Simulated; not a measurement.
# Er2Co2AlC, r2SCAN: a self-consistent calculation at fixed positions

Program: an electronic-structure code (development build), plane waves with its own PAW datasets. The cell is a known structure type with other elements put in, at an estimated volume. It was generated, and needn't be a real material.

## Input

Lengths are in Å, energies in eV and positions fractional. Keys for the starting density, mixing and convergence are left out.

```yaml
crystal:
  lattice:
    - [-2.002262, 2.926803, 4.350413]
    - [4.004524, 0.0, 0.0]
    - [2.002262, 2.926803, -4.350413]
  atoms:
    - { symbol: Er, position: [0.18923, 0.68923, 0.81077] }
    - { symbol: Er, position: [0.81077, 0.31077, 0.18923] }
    - { symbol: Co, position: [0.29332, 0.0, 0.29332] }
    - { symbol: Co, position: [0.70668, 0.0, 0.70668] }
    - { symbol: Al, position: [0.5, 0.5, 0.5] }
    - { symbol: C, position: [0.0, 0.0, 0.0] }
kpoints:
  mp_grid: { grid: [4, 5, 4], shift: [0.0, 0.0, 0.0] }
magnetization:
  spin_polarized: false
scf:
  occupations: { method: cold, width: 0.1603 }
hamiltonian:
  pseudopotentials: { kind: paw }
  xc: r2scan
basis:
  ecutwfc: 500
```

## Result

- Free energy: -35249.9214 eV per cell, -5874.9869 eV per atom (its zero depends on the PAW datasets)
- Energy extrapolated to zero smearing: -35249.8610 eV per cell
- Valence electrons: 85
- k-points at the start of the run: 42 (the crystal's symmetry wasn't imposed)
- Spin: not polarised

Electrons near each atom are the smooth valence density's integral over a sphere (radii in Å: Er 1.40, Co 1.39, Al 1.40, C 1.06). The spheres may overlap, only waves up to 11 Å⁻¹ are summed, and the values aren't ionic charges.

| Atom | Electrons |
|---|---|
| Er 1 | 19.99 |
| Er 2 | 19.99 |
| Co 3 | 17.46 |
| Co 4 | 17.46 |
| Al 5 | 2.47 |
| C 6 | 4.14 |

Long-wave Fourier components of the smooth valence density, as its integral over the cell times exp(-iG·r), in electrons:

| h k l | d, Å | Re | Im |
|---|---|---|---|
| 0 0 1 | 4.857 | 7.12 | 0.00 |
| 1 0 0 | 4.857 | 7.12 | 0.00 |
| 1 0 -1 | 4.350 | 8.68 | 0.00 |
| 0 1 0 | 3.638 | 17.4 | 0.00 |
| 1 -1 -1 | 3.638 | 17.4 | 0.00 |
| 0 1 1 | 3.305 | -34.7 | 0.00 |
| 1 -1 0 | 3.305 | -34.6 | 0.00 |
| 1 0 1 | 2.927 | 10.0 | 0.00 |
| 0 1 -1 | 2.632 | 15.2 | 0.00 |
| 1 1 0 | 2.632 | 15.2 | 0.00 |
| 1 -1 -2 | 2.632 | 15.2 | 0.00 |
| 2 -1 -1 | 2.632 | 15.2 | 0.00 |
| 1 0 -2 | 2.599 | -28.4 | 0.00 |
| 2 0 -1 | 2.599 | -28.4 | 0.00 |

This state isn't known to be the ground state.
